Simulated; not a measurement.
# B2Ru3Sm, r2SCAN: a self-consistent calculation at fixed positions

Program: an electronic-structure code (development build), plane waves with its own PAW datasets. The cell is a slab in vacuum. It was generated, and needn't be a real material.

## Input

Lengths are in Å, energies in eV and positions fractional. Keys for the starting density, mixing and convergence are left out.

```yaml
crystal:
  lattice:
    - [5.602056, 0.0, 0.0]
    - [0.052779, -10.027499, 0.0]
    - [0.0, 0.0, 12.643418]
  atoms:
    - { symbol: B, position: [0.080482, 0.761404, 0.039474], spin: 0.0 }
    - { symbol: B, position: [0.601593, 0.959604, 0.005832], spin: 0.0 }
    - { symbol: Ru, position: [0.596587, 0.142656, 0.094865], spin: 2.0 }
    - { symbol: Ru, position: [0.785993, 0.374441, 0.045094], spin: 2.0 }
    - { symbol: Ru, position: [0.356968, 0.373125, 0.02937], spin: 2.0 }
    - { symbol: Sm, position: [0.606458, 0.627097, 0.090272], spin: 5.0 }
kpoints:
  mp_grid: { grid: [3, 2, 1], shift: [0.0, 0.0, 0.0] }
magnetization:
  spin_polarized: true
scf:
  occupations: { method: fermi_dirac, width: 0.0492 }
hamiltonian:
  pseudopotentials: { kind: paw }
  xc: r2scan
basis:
  ecutwfc: 500
```

## Result

- Free energy: -26224.7286 eV per cell, -4370.7881 eV per atom (its zero depends on the PAW datasets)
- Energy extrapolated to zero smearing: -26224.7067 eV per cell
- Valence electrons: 70
- k-points at the start of the run: 4
- Spin: collinear
- Total spin moment of the cell: about 14.0 μB

Electrons near each atom are the smooth valence density's integral over a sphere (radii in Å: B 1.15, Ru 1.40, Sm 1.40). The spheres may overlap, only waves up to 11 Å⁻¹ are summed, and the values aren't ionic charges. The spin moments are the program's own, from other spheres that don't overlap.

| Atom | Electrons | Spin moment, μB |
|---|---|---|
| B 1 | 1.98 | 0.91 |
| B 2 | 2.17 | -0.41 |
| Ru 3 | 14.77 | 1.68 |
| Ru 4 | 14.95 | 1.70 |
| Ru 5 | 14.81 | 2.03 |
| Sm 6 | 13.70 | 5.70 |

Long-wave Fourier components of the smooth valence density, as its integral over the cell times exp(-iG·r), in electrons:

| h k l | d, Å | Re | Im |
|---|---|---|---|
| 0 0 1 | 12.643 | 61.5 | -24.7 |
| 0 1 0 | 10.027 | -19.2 | -19.6 |
| 0 1 1 | 7.856 | -23.3 | -13.2 |
| 0 1 -1 | 7.856 | -12.7 | -23.0 |
| 0 0 2 | 6.322 | 40.8 | -39.4 |
| 1 0 0 | 5.602 | -26.5 | 18.7 |
| 0 1 2 | 5.348 | -24.0 | -5.80 |
| 0 1 -2 | 5.348 | -6.01 | -23.0 |
| 1 0 1 | 5.122 | -12.7 | 26.8 |
| 1 0 -1 | 5.122 | -32.3 | 3.86 |
| 0 2 0 | 5.014 | -3.80 | 2.89 |
| 1 1 0 | 4.902 | 5.05 | 5.62 |
| 1 -1 0 | 4.880 | -0.92 | -8.26 |
| 0 2 1 | 4.661 | -10.1 | 8.11 |

A later search on this cell and these settings reached a state 21 meV per atom lower, so the state above isn't the ground state. An open f shell has many self-consistent states, and a run often ends in a higher one.
